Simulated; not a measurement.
# Pr2Cr2Ge5Zn, PBE: a self-consistent calculation at fixed positions

Program: an electronic-structure code (development build), plane waves with its own PAW datasets. The cell is a crystal's, with a point defect. It was generated, and needn't be a real material.

## Input

Lengths are in Å, energies in eV and positions fractional. Keys for the starting density, mixing and convergence are left out.

```yaml
crystal:
  lattice:
    - [3.073706, 5.301804, -0.001457]
    - [-3.105443, 5.320127, -0.002435]
    - [0.000909, -0.002087, 5.687299]
  atoms:
    - { symbol: Pr, position: [0.345361, 0.325163, 0.755746] }
    - { symbol: Pr, position: [0.659123, 0.671516, 0.248338] }
    - { symbol: Cr, position: [0.007168, 0.987788, 0.002911] }
    - { symbol: Cr, position: [0.999039, 0.000143, 0.487411] }
    - { symbol: Ge, position: [0.186293, 0.19684, 0.24771] }
    - { symbol: Ge, position: [0.811209, 0.385534, 0.756881] }
    - { symbol: Ge, position: [0.621465, 0.190924, 0.248278] }
    - { symbol: Ge, position: [0.810319, 0.802908, 0.75739] }
    - { symbol: Ge, position: [0.196499, 0.608088, 0.25063] }
    - { symbol: Zn, position: [0.384097, 0.806934, 0.743748] }
kpoints:
  mp_grid: { grid: [4, 4, 3], shift: [0.0, 0.0, 0.0] }
magnetization:
  spin_polarized: false
scf:
  occupations: { method: fermi_dirac }
  lower_state_search: "off"
hamiltonian:
  pseudopotentials: { kind: paw }
  xc: pbe
basis:
  ecutwfc: 420
```

## Result

- Free energy: -45421.4916 eV per cell, -4542.1492 eV per atom (its zero depends on the PAW datasets)
- Energy extrapolated to zero smearing: -45421.0391 eV per cell
- Valence electrons: 136
- k-points at the start of the run: 26
- Spin: not polarised

Electrons near each atom are the smooth valence density's integral over a sphere (radii in Å: Pr 1.40, Cr 1.40, Ge 1.40, Zn 1.40). The spheres may overlap, only waves up to 11 Å⁻¹ are summed, and the values aren't ionic charges.

| Atom | Electrons |
|---|---|
| Pr 1 | 10.45 |
| Pr 2 | 10.46 |
| Cr 3 | 13.57 |
| Cr 4 | 13.55 |
| Ge 5 | 13.13 |
| Ge 6 | 13.07 |
| Ge 7 | 13.14 |
| Ge 8 | 13.11 |
| Ge 9 | 13.14 |
| Zn 10 | 11.47 |

Long-wave Fourier components of the smooth valence density, as its integral over the cell times exp(-iG·r), in electrons:

| h k l | d, Å | Re | Im |
|---|---|---|---|
| 0 0 1 | 5.687 | 1.46 | -2.90 |
| 0 1 0 | 5.355 | 12.9 | -1.01 |
| 1 0 0 | 5.327 | 14.9 | 0.97 |
| 1 1 0 | 5.311 | 13.4 | 1.67 |
| 0 1 -1 | 3.900 | 12.0 | 1.52 |
| 0 1 1 | 3.897 | -12.7 | -1.10 |
| 1 0 -1 | 3.888 | 14.7 | 0.56 |
| 1 0 1 | 3.888 | -13.9 | 0.27 |
| 1 1 -1 | 3.883 | -12.6 | 2.68 |
| 1 1 1 | 3.880 | 11.4 | -1.35 |
| 1 -1 0 | 3.090 | 16.5 | -0.61 |
| 1 2 0 | 3.080 | 14.8 | 0.58 |
| 2 1 0 | 3.064 | 15.8 | -1.25 |
| 0 0 2 | 2.844 | -47.1 | 2.02 |

This state isn't known to be the ground state.
